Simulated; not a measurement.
# MoLuBa2O6, r2SCAN +U with spin-orbit coupling: a self-consistent calculation at fixed positions

Program: an electronic-structure code (development build), plane waves with its own PAW datasets. The cell is a known structure type with other elements put in, at an estimated volume. It was generated, and needn't be a real material.

## Input

Lengths are in Å, energies in eV and positions fractional. Keys for the starting density, mixing and convergence are left out.

```yaml
crystal:
  lattice:
    - [0.0, 4.17641102, 4.17641102]
    - [4.17641102, 0.0, 4.17641102]
    - [4.17641102, 4.17641102, 0.0]
  atoms:
    - { symbol: Mo, position: [0.0, 0.0, 0.0] }
    - { symbol: Lu, position: [0.5, 0.5, 0.5] }
    - { symbol: Ba, position: [0.25, 0.25, 0.25] }
    - { symbol: Ba, position: [0.75, 0.75, 0.75] }
    - { symbol: O, position: [0.763384038, 0.236615962, 0.236615962] }
    - { symbol: O, position: [0.236615962, 0.763384038, 0.763384038] }
    - { symbol: O, position: [0.236615962, 0.763384038, 0.236615962] }
    - { symbol: O, position: [0.763384038, 0.236615962, 0.763384038] }
    - { symbol: O, position: [0.236615962, 0.236615962, 0.763384038] }
    - { symbol: O, position: [0.763384038, 0.763384038, 0.236615962] }
kpoints:
  mp_grid: { grid: [4, 4, 4], shift: [0.0, 0.0, 0.0] }
magnetization:
  noncollinear: true
  spin_orbit: true
scf:
  occupations: { method: fermi_dirac }
hamiltonian:
  pseudopotentials: { kind: paw_fr }
  xc: r2scan
  hubbard:
    projectors: all-electron-ortho-atomic
    sites: [{ species: Mo, l: d, u: 4.26, j: 0.38 }]
basis:
  ecutwfc: 500
```

## Result

- Free energy: -35004.7895 eV per cell, -3500.4790 eV per atom (its zero depends on the PAW datasets)
- Energy extrapolated to zero smearing: -35004.7354 eV per cell
- Valence electrons: 95
- k-points at the start of the run: 36 (the crystal's symmetry wasn't imposed)
- Spin: spinor wavefunctions, with every site's spin moment under 0.01 μB

Electrons near each atom are the smooth valence density's integral over a sphere (radii in Å: Mo 1.40, Lu 1.40, Ba 1.40, O 0.95). The spheres may overlap, only waves up to 11 Å⁻¹ are summed, and the values aren't ionic charges.

| Atom | Electrons |
|---|---|
| Mo 1 | 13.26 |
| Lu 2 | 23.22 |
| Ba 3 | 7.35 |
| Ba 4 | 7.35 |
| O 5 | 5.75 |
| O 6 | 5.75 |
| O 7 | 5.75 |
| O 8 | 5.75 |
| O 9 | 5.75 |
| O 10 | 5.75 |

Eigenvalues of the Hubbard occupation matrices (spin and orbital together):

- Mo 1 4d: 0.30 0.30 0.32 0.32 0.37 0.37 0.38 0.38 0.64 0.64

Long-wave Fourier components of the smooth valence density, as its integral over the cell times exp(-iG·r), in electrons:

| h k l | d, Å | Re | Im |
|---|---|---|---|
| 0 0 1 | 4.822 | -7.72 | 0.00 |
| 0 1 0 | 4.822 | -7.72 | 0.00 |
| 1 0 0 | 4.822 | -7.72 | 0.00 |
| 1 1 1 | 4.822 | -7.72 | 0.00 |
| 0 1 1 | 4.176 | 29.6 | 0.00 |
| 1 0 1 | 4.176 | 29.6 | 0.00 |
| 1 1 0 | 4.176 | 29.6 | 0.00 |
| 0 1 -1 | 2.953 | 22.3 | 0.00 |
| 1 0 -1 | 2.953 | 22.3 | 0.00 |
| 1 1 2 | 2.953 | 22.3 | 0.00 |
| 1 2 1 | 2.953 | 22.3 | 0.00 |
| 1 -1 0 | 2.953 | 22.3 | 0.00 |
| 2 1 1 | 2.953 | 22.3 | 0.00 |
| 0 1 2 | 2.518 | -9.94 | 0.00 |

A later search on this cell and these settings reached a state 62 meV per atom lower, so the state above isn't the ground state.
